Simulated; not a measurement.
# PbGeS4Cs2, a composed functional: a self-consistent calculation at fixed positions

Program: an electronic-structure code (development build), plane waves with its own PAW datasets. The cell is a known structure type with other elements put in, then strained and with its atoms displaced. It was generated, and needn't be a real material.

## Input

Lengths are in Å, energies in eV and positions fractional. Keys for the starting density, mixing and convergence are left out.

```yaml
crystal:
  lattice:
    - [-3.752191, 3.65333, 4.423901]
    - [3.661579, -3.637499, 4.334437]
    - [3.712741, 3.598049, -4.410595]
  atoms:
    - { symbol: Pb, position: [0.00744, 0.007274, 0.012682] }
    - { symbol: Ge, position: [0.484845, 0.493273, 0.99314] }
    - { symbol: S, position: [0.472518, 0.450523, 0.606845] }
    - { symbol: S, position: [0.544272, 0.147352, 0.993884] }
    - { symbol: S, position: [0.870537, 0.858951, 0.403234] }
    - { symbol: S, position: [0.155715, 0.543525, 0.989966] }
    - { symbol: Cs, position: [0.740548, 0.23922, 0.500481] }
    - { symbol: Cs, position: [0.268725, 0.744089, 0.516227] }
kpoints:
  mp_grid: { grid: [3, 3, 4], shift: [0.0, 0.0, 0.5] }
magnetization:
  spin_polarized: false
scf:
  occupations: { method: gaussian, width: 0.0163 }
  lower_state_search: "off"
hamiltonian:
  pseudopotentials: { kind: paw }
  xc:
    exchange: { pbe: { weight: 1.0, kappa: 1.173, mu: 0.1928 } }
    correlation: pbe
basis:
  ecutwfc: 420
```

## Result

- Free energy: -31045.8382 eV per cell, -3880.7298 eV per atom (its zero depends on the PAW datasets)
- Energy extrapolated to zero smearing: -31045.8377 eV per cell
- Valence electrons: 70
- k-points at the start of the run: 18
- Spin: not polarised

Electrons near each atom are the smooth valence density's integral over a sphere (radii in Å: Pb 1.40, Ge 1.40, S 1.32, Cs 1.40). The spheres may overlap, only waves up to 11 Å⁻¹ are summed, and the values aren't ionic charges.

| Atom | Electrons |
|---|---|
| Pb 1 | 11.67 |
| Ge 2 | 12.71 |
| S 3 | 5.32 |
| S 4 | 5.30 |
| S 5 | 5.24 |
| S 6 | 5.30 |
| Cs 7 | 6.91 |
| Cs 8 | 6.89 |

Long-wave Fourier components of the smooth valence density, as its integral over the cell times exp(-iG·r), in electrons:

| h k l | d, Å | Re | Im |
|---|---|---|---|
| 1 0 -1 | 5.698 | -4.24 | -0.28 |
| 1 0 0 | 5.595 | -5.53 | -1.63 |
| 0 1 0 | 5.583 | -4.14 | -1.31 |
| 0 1 -1 | 5.575 | -4.43 | 0.74 |
| 1 -1 0 | 5.198 | 12.6 | 0.81 |
| 0 0 1 | 5.142 | 12.3 | 0.96 |
| 1 1 -1 | 4.378 | 4.67 | 0.58 |
| 1 -1 -1 | 3.686 | 16.6 | 1.39 |
| 1 -1 1 | 3.626 | 16.5 | -0.17 |
| 2 0 -1 | 3.377 | 23.6 | -8.80 |
| 1 1 -2 | 3.353 | 26.1 | 12.7 |
| 0 2 -1 | 3.321 | 24.9 | -9.13 |
| 1 1 0 | 3.314 | 25.6 | 11.2 |
| 2 -1 -1 | 3.109 | -0.09 | 4.54 |

This state isn't known to be the ground state.
